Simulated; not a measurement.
# S2In2, r2SCAN: a self-consistent calculation at fixed positions

Program: an electronic-structure code (development build), plane waves with its own PAW datasets. The cell is a known structure type with other elements put in, at an estimated volume. It was generated, and needn't be a real material.

## Input

Lengths are in Å, energies in eV and positions fractional. Keys for the starting density, mixing and convergence are left out.

```yaml
crystal:
  lattice:
    - [1.951643, 3.380343, 0.0]
    - [-1.951643, 3.380343, 0.0]
    - [0.0, -2.253562, 8.115584]
  atoms:
    - { symbol: S, position: [0.6155, 0.6155, 0.8465] }
    - { symbol: In, position: [0.0, 0.0, 0.0] }
    - { symbol: S, position: [0.83, 0.83, 0.49] }
    - { symbol: In, position: [0.1122, 0.1122, 0.3366] }
kpoints:
  mp_grid: { grid: [5, 5, 3], shift: [0.5, 0.5, 0.0] }
magnetization:
  spin_polarized: false
scf:
  occupations: { method: gaussian, width: 0.0363 }
  lower_state_search: "off"
hamiltonian:
  pseudopotentials: { kind: paw }
  xc: r2scan
basis:
  ecutwfc: 500
```

## Result

- Free energy: -13038.0095 eV per cell, -3259.5024 eV per atom (its zero depends on the PAW datasets)
- Energy extrapolated to zero smearing: -13038.0095 eV per cell
- Valence electrons: 38
- k-points at the start of the run: 24
- Spin: not polarised

Electrons near each atom are the smooth valence density's integral over a sphere (radii in Å: S 1.32, In 1.40). The spheres may overlap, only waves up to 11 Å⁻¹ are summed, and the values aren't ionic charges.

| Atom | Electrons |
|---|---|
| S 1 | 5.28 |
| In 2 | 11.45 |
| S 3 | 5.28 |
| In 4 | 11.45 |

Long-wave Fourier components of the smooth valence density, as the integral over the cell of the density times exp(-iG·r), in electrons:

| h k l | d, Å | Re | Im |
|---|---|---|---|
| 0 0 1 | 8.116 | 3.37 | -5.98 |
| 0 0 2 | 4.058 | 7.40 | 12.2 |
| 1 1 -1 | 3.348 | 13.7 | 0.46 |
| 0 1 0 | 3.348 | 13.7 | -0.46 |
| 1 0 0 | 3.348 | 13.7 | -0.46 |
| 1 1 0 | 3.257 | 8.09 | -8.51 |
| 0 1 -1 | 3.257 | 8.09 | 8.51 |
| 1 0 -1 | 3.257 | 8.09 | 8.51 |
| 0 1 1 | 2.955 | -3.12 | -5.39 |
| 1 0 1 | 2.955 | -3.12 | -5.39 |
| 1 1 -2 | 2.955 | -3.12 | 5.39 |
| 0 1 -2 | 2.777 | 3.81 | 0.42 |
| 1 0 -2 | 2.777 | 3.81 | 0.42 |
| 1 1 1 | 2.777 | 3.81 | -0.42 |

This state isn't known to be the ground state.
